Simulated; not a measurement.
# C2H6, r2SCAN: a self-consistent calculation at fixed positions

Program: an electronic-structure code (development build), plane waves with its own PAW datasets. The system is an isolated atom, molecule or cluster in a periodic box.

## Input

Lengths are in Å, energies in eV and positions fractional. Keys for the starting density, mixing and convergence are left out.

```yaml
crystal:
  lattice:
    - [12.313328, 0.0, 0.0]
    - [0.0, 12.836788, 0.0]
    - [0.0, 0.0, 12.54737]
  atoms:
    - { symbol: C, position: [0.511321051, 0.446359224, 0.523751346] }
    - { symbol: C, position: [0.481535622, 0.549015759, 0.478683737] }
    - { symbol: H, position: [0.450630691, 0.394503979, 0.502464095] }
    - { symbol: H, position: [0.58872499, 0.428103863, 0.467589548] }
    - { symbol: H, position: [0.527307998, 0.450307486, 0.596396372] }
    - { symbol: H, position: [0.41127501, 0.58515373, 0.52963554] }
    - { symbol: H, position: [0.450834731, 0.553825767, 0.403603628] }
    - { symbol: H, position: [0.544686626, 0.605496021, 0.483755835] }
kpoints:
  mp_grid: { grid: [1, 1, 1], shift: [0.0, 0.0, 0.0] }
magnetization:
  spin_polarized: false
scf:
  occupations: { method: fixed }
  lower_state_search: "off"
hamiltonian:
  pseudopotentials: { kind: paw }
  xc: r2scan
basis:
  ecutwfc: 500
```

## Result

- Free energy: -599.4509 eV per cell, -74.9314 eV per atom (its zero depends on the PAW datasets)
- Valence electrons: 14
- k-points at the start of the run: 1
- Spin: not polarised

Electrons near each atom are the smooth valence density's integral over a sphere (radii in Å: C 1.06, H 0.66). The spheres may overlap, only waves up to 11 Å⁻¹ are summed, and the values aren't ionic charges.

| Atom | Electrons |
|---|---|
| C 1 | 4.82 |
| C 2 | 4.74 |
| H 3 | 0.95 |
| H 4 | 0.76 |
| H 5 | 1.11 |
| H 6 | 0.80 |
| H 7 | 0.98 |
| H 8 | 0.92 |

Long-wave Fourier components of the smooth valence density, as its integral over the cell times exp(-iG·r), in electrons:

| h k l | d, Å | Re | Im |
|---|---|---|---|
| 0 1 0 | 12.837 | -12.5 | -0.01 |
| 0 0 1 | 12.547 | -13.2 | -0.04 |
| 1 0 0 | 12.313 | -13.1 | -0.33 |
| 0 1 1 | 8.973 | 12.3 | 0.05 |
| 0 1 -1 | 8.973 | 11.1 | -0.02 |
| 1 1 0 | 8.886 | 12.2 | 0.31 |
| 1 -1 0 | 8.886 | 11.2 | 0.25 |
| 1 0 1 | 8.788 | 12.2 | 0.31 |
| 1 0 -1 | 8.788 | 12.5 | 0.28 |
| 1 1 1 | 7.252 | -11.9 | -0.31 |
| 1 1 -1 | 7.252 | -11.0 | -0.27 |
| 1 -1 1 | 7.252 | -9.81 | -0.23 |
| 1 -1 -1 | 7.252 | -11.2 | -0.23 |
| 0 2 0 | 6.418 | 8.56 | 0.04 |

This state isn't known to be the ground state.
